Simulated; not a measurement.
# WFeBa2O6, a composed functional +U: a self-consistent calculation at fixed positions

Program: an electronic-structure code (development build), plane waves with its own PAW datasets. The cell is strained, with displaced atoms. It was generated, and needn't be a real material.

## Input

Lengths are in Å, energies in eV and positions fractional. Keys for the starting density, mixing and convergence are left out.

```yaml
crystal:
  lattice:
    - [-3.041478, 2.920349, 4.313053]
    - [2.849051, -2.986322, 4.223489]
    - [3.054951, 2.999795, -4.35978]
  atoms:
    - { symbol: W, position: [0.002731, 0.997048, 0.00029] }
    - { symbol: Fe, position: [0.49753, 0.497728, 0.008683] }
    - { symbol: Ba, position: [0.752893, 0.245325, 0.495542] }
    - { symbol: Ba, position: [0.235186, 0.749689, 0.499971] }
    - { symbol: O, position: [0.238782, 0.235355, 0.476437] }
    - { symbol: O, position: [0.23482, 0.757566, 0.99525] }
    - { symbol: O, position: [0.759312, 0.761945, 0.522698] }
    - { symbol: O, position: [0.763206, 0.232822, 0.999935] }
    - { symbol: O, position: [0.239603, 0.240159, 0.002907] }
    - { symbol: O, position: [0.753626, 0.771111, 0.991553] }
kpoints:
  mp_grid: { grid: [4, 4, 4], shift: [0.5, 0.0, 0.0] }
magnetization:
  spin_polarized: false
scf:
  occupations: { method: methfessel_paxton, width: 0.1982 }
  lower_state_search: "off"
hamiltonian:
  pseudopotentials: { kind: paw }
  xc: { exchange: { rpbe: 0.72, pbe: 0.28 }, correlation: pbe }
  hubbard:
    projectors: all-electron-ortho-atomic
    sites:
      - { species: Fe, l: d, u_eff: 2.63 }
      - { species: W, l: d, u_eff: 2.73 }
basis:
  ecutwfc: 420
```

## Result

- Free energy: -30205.4904 eV per cell, -3020.5490 eV per atom (its zero depends on the PAW datasets)
- Energy extrapolated to zero smearing: -30205.4904 eV per cell
- Valence electrons: 86
- k-points at the start of the run: 32
- Spin: not polarised

Electrons near each atom are the smooth valence density's integral over a sphere (radii in Å: W 1.40, Fe 1.40, Ba 1.40, O 0.95). The spheres may overlap, only waves up to 11 Å⁻¹ are summed, and the values aren't ionic charges.

| Atom | Electrons |
|---|---|
| W 1 | 12.84 |
| Fe 2 | 15.20 |
| Ba 3 | 7.36 |
| Ba 4 | 7.36 |
| O 5 | 5.66 |
| O 6 | 5.68 |
| O 7 | 5.67 |
| O 8 | 5.67 |
| O 9 | 5.65 |
| O 10 | 5.66 |

Eigenvalues of the Hubbard occupation matrices (for one spin):

- W 1 5d: 0.38 0.38 0.38 0.38 0.39
- Fe 2 3d: 0.14 0.15 0.98 0.98 0.99

Long-wave Fourier components of the smooth valence density, as its integral over the cell times exp(-iG·r), in electrons:

| h k l | d, Å | Re | Im |
|---|---|---|---|
| 1 0 -1 | 4.959 | -1.61 | -1.13 |
| 0 1 -1 | 4.899 | -0.18 | -0.81 |
| 1 0 0 | 4.828 | -0.53 | -0.33 |
| 0 1 0 | 4.752 | -0.44 | -0.02 |
| 1 1 -1 | 4.264 | 22.3 | 1.39 |
| 0 0 1 | 4.187 | 22.2 | -0.57 |
| 1 -1 0 | 4.170 | 22.2 | 0.26 |
| 1 1 -2 | 3.054 | 16.7 | 2.23 |
| 2 0 -1 | 3.014 | 16.4 | 1.06 |
| 1 -1 1 | 2.960 | 16.1 | 0.11 |
| 0 2 -1 | 2.950 | 16.2 | 1.83 |
| 1 -1 -1 | 2.950 | 16.0 | 1.19 |
| 1 1 0 | 2.925 | 15.8 | 1.02 |
| 2 1 -2 | 2.608 | -4.57 | -1.57 |

This state isn't known to be the ground state.
